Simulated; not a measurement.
# Al2HgSe4, a composed functional: a self-consistent calculation at fixed positions

Program: an electronic-structure code (development build), plane waves with its own PAW datasets. The cell is strained, with displaced atoms. It was generated, and needn't be a real material.

## Input

Lengths are in Å, energies in eV and positions fractional. Keys for the starting density, mixing and convergence are left out.

```yaml
crystal:
  lattice:
    - [-0.031764, 5.627916, -0.070036]
    - [5.663419, -0.031764, -0.01185]
    - [2.826976, 2.863964, -5.403086]
  atoms:
    - { symbol: Al, position: [0.767918, 0.263826, 0.481887] }
    - { symbol: Hg, position: [0.004948, 0.000199, 0.019962] }
    - { symbol: Se, position: [0.402835, 0.404363, 0.71836] }
    - { symbol: Se, position: [0.578821, 0.117823, 0.287168] }
    - { symbol: Se, position: [0.866593, 0.870966, 0.725549] }
    - { symbol: Se, position: [0.134762, 0.612782, 0.279558] }
    - { symbol: Al, position: [0.483486, 0.49439, 0.008274] }
kpoints:
  mp_grid: { grid: [2, 2, 2], shift: [0, 0, 0] }
magnetization:
  spin_polarized: false
scf:
  occupations: { method: fermi_dirac }
hamiltonian:
  pseudopotentials: { kind: paw }
  xc:
    exchange: pbe
    correlation: pbe
    exx: { coeff: 0.238, omega: 0.204 }
basis:
  ecutwfc: 420
```

## Result

The hybrid ran on the mesh above. Its free energy and density were then corrected to a 4×4×4 mesh, by adding the change that a PBE run showed between the two meshes.

- Free energy: -36779.3318 eV per cell, -5254.1903 eV per atom (its zero depends on the PAW datasets)
- Valence electrons: 90
- k-points at the start of the run: 8
- Spin: not polarised

Electrons near each atom are the smooth valence density's integral over a sphere (radii in Å: Al 1.40, Hg 1.40, Se 1.40). The spheres may overlap, only waves up to 11 Å⁻¹ are summed, and the values aren't ionic charges.

| Atom | Electrons |
|---|---|
| Al 1 | 2.38 |
| Hg 2 | 18.67 |
| Se 3 | 15.20 |
| Se 4 | 15.17 |
| Se 5 | 15.15 |
| Se 6 | 15.27 |
| Al 7 | 2.25 |

Long-wave Fourier components of the smooth valence density, as its integral over the cell times exp(-iG·r), in electrons:

| h k l | d, Å | Re | Im |
|---|---|---|---|
| 0 0 1 | 5.361 | 6.06 | -2.12 |
| 1 0 1 | 5.034 | 10.6 | -2.93 |
| 0 1 1 | 5.017 | 12.7 | -1.39 |
| 0 1 0 | 4.998 | 12.7 | 0.30 |
| 1 0 0 | 4.932 | 10.1 | -0.56 |
| 1 -1 0 | 4.014 | 15.5 | -1.21 |
| 1 1 1 | 3.969 | 15.0 | -3.94 |
| 1 -1 1 | 3.236 | 13.4 | 42.8 |
| 1 1 2 | 3.222 | 13.1 | -47.7 |
| 1 -1 -1 | 3.191 | 16.4 | -42.6 |
| 1 1 0 | 3.159 | 13.3 | 43.3 |
| 1 0 2 | 3.051 | 15.5 | -2.59 |
| 0 1 2 | 3.028 | 14.3 | -3.54 |
| 0 1 -1 | 3.016 | 14.4 | 3.32 |

This state isn't known to be the ground state.
